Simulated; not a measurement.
# ReAg2Cl6, PBE: a self-consistent calculation at fixed positions

Program: an electronic-structure code (development build), plane waves with its own PAW datasets. The cell matches entry 4508861 of the Crystallography Open Database, at 0.986 times its volume per atom.

## Input

Lengths are in Å, energies in eV and positions fractional. Keys for the starting density, mixing and convergence are left out.

```yaml
crystal:
  lattice:
    - [6.543119, 0.0, 0.0]
    - [-3.271559, 5.666512, 0.0]
    - [-3.271559, 1.888837, 5.551393]
  atoms:
    - { symbol: Re, position: [0.5, 0.5, 0.5001] }
    - { symbol: Ag, position: [0.7657, 0.2343, 0.297] }
    - { symbol: Ag, position: [0.2343, 0.7657, 0.703] }
    - { symbol: Cl, position: [0.37217, 0.26833, 0.25641] }
    - { symbol: Cl, position: [0.73167, 0.84743, 0.25641] }
    - { symbol: Cl, position: [0.15257, 0.62783, 0.25641] }
    - { symbol: Cl, position: [0.62783, 0.73167, 0.74359] }
    - { symbol: Cl, position: [0.26833, 0.15257, 0.74359] }
    - { symbol: Cl, position: [0.84743, 0.37217, 0.74359] }
kpoints:
  mp_grid: { grid: [4, 4, 3], shift: [0.5, 0.5, 0.5] }
magnetization:
  spin_polarized: false
scf:
  occupations: { method: fermi_dirac }
  lower_state_search: "off"
hamiltonian:
  pseudopotentials: { kind: paw }
  xc: pbe
basis:
  ecutwfc: 420
```

## Result

- Free energy: -32530.4382 eV per cell, -3614.4931 eV per atom (its zero depends on the PAW datasets)
- Energy extrapolated to zero smearing: -32530.3034 eV per cell
- Valence electrons: 95
- k-points at the start of the run: 24
- Spin: not polarised

Electrons near each atom are the smooth valence density's integral over a sphere (radii in Å: Re 1.40, Ag 1.40, Cl 1.28). The spheres may overlap, only waves up to 11 Å⁻¹ are summed, and the values aren't ionic charges.

| Atom | Electrons |
|---|---|
| Re 1 | 13.72 |
| Ag 2 | 17.88 |
| Ag 3 | 17.88 |
| Cl 4 | 6.26 |
| Cl 5 | 6.26 |
| Cl 6 | 6.26 |
| Cl 7 | 6.26 |
| Cl 8 | 6.26 |
| Cl 9 | 6.26 |

Long-wave Fourier components of the smooth valence density, as its integral over the cell times exp(-iG·r), in electrons:

| h k l | d, Å | Re | Im |
|---|---|---|---|
| 0 0 1 | 5.551 | -23.3 | 0.01 |
| 0 1 0 | 5.364 | -11.4 | 0.00 |
| 1 0 0 | 5.364 | -11.4 | 0.00 |
| 1 -1 -1 | 5.364 | -11.4 | -0.01 |
| 0 1 1 | 4.685 | -13.9 | -0.01 |
| 1 0 -1 | 4.685 | -13.9 | 0.01 |
| 1 -1 0 | 4.685 | -13.8 | 0.00 |
| 0 1 -1 | 3.355 | 29.8 | 0.01 |
| 1 0 1 | 3.355 | 29.8 | -0.01 |
| 1 -1 -2 | 3.355 | 29.8 | 0.01 |
| 1 1 0 | 3.272 | 25.3 | 0.00 |
| 1 -2 -1 | 3.272 | 25.3 | 0.01 |
| 2 -1 -1 | 3.272 | 25.3 | 0.01 |
| 0 1 2 | 2.872 | 5.08 | 0.01 |

This state isn't known to be the ground state.
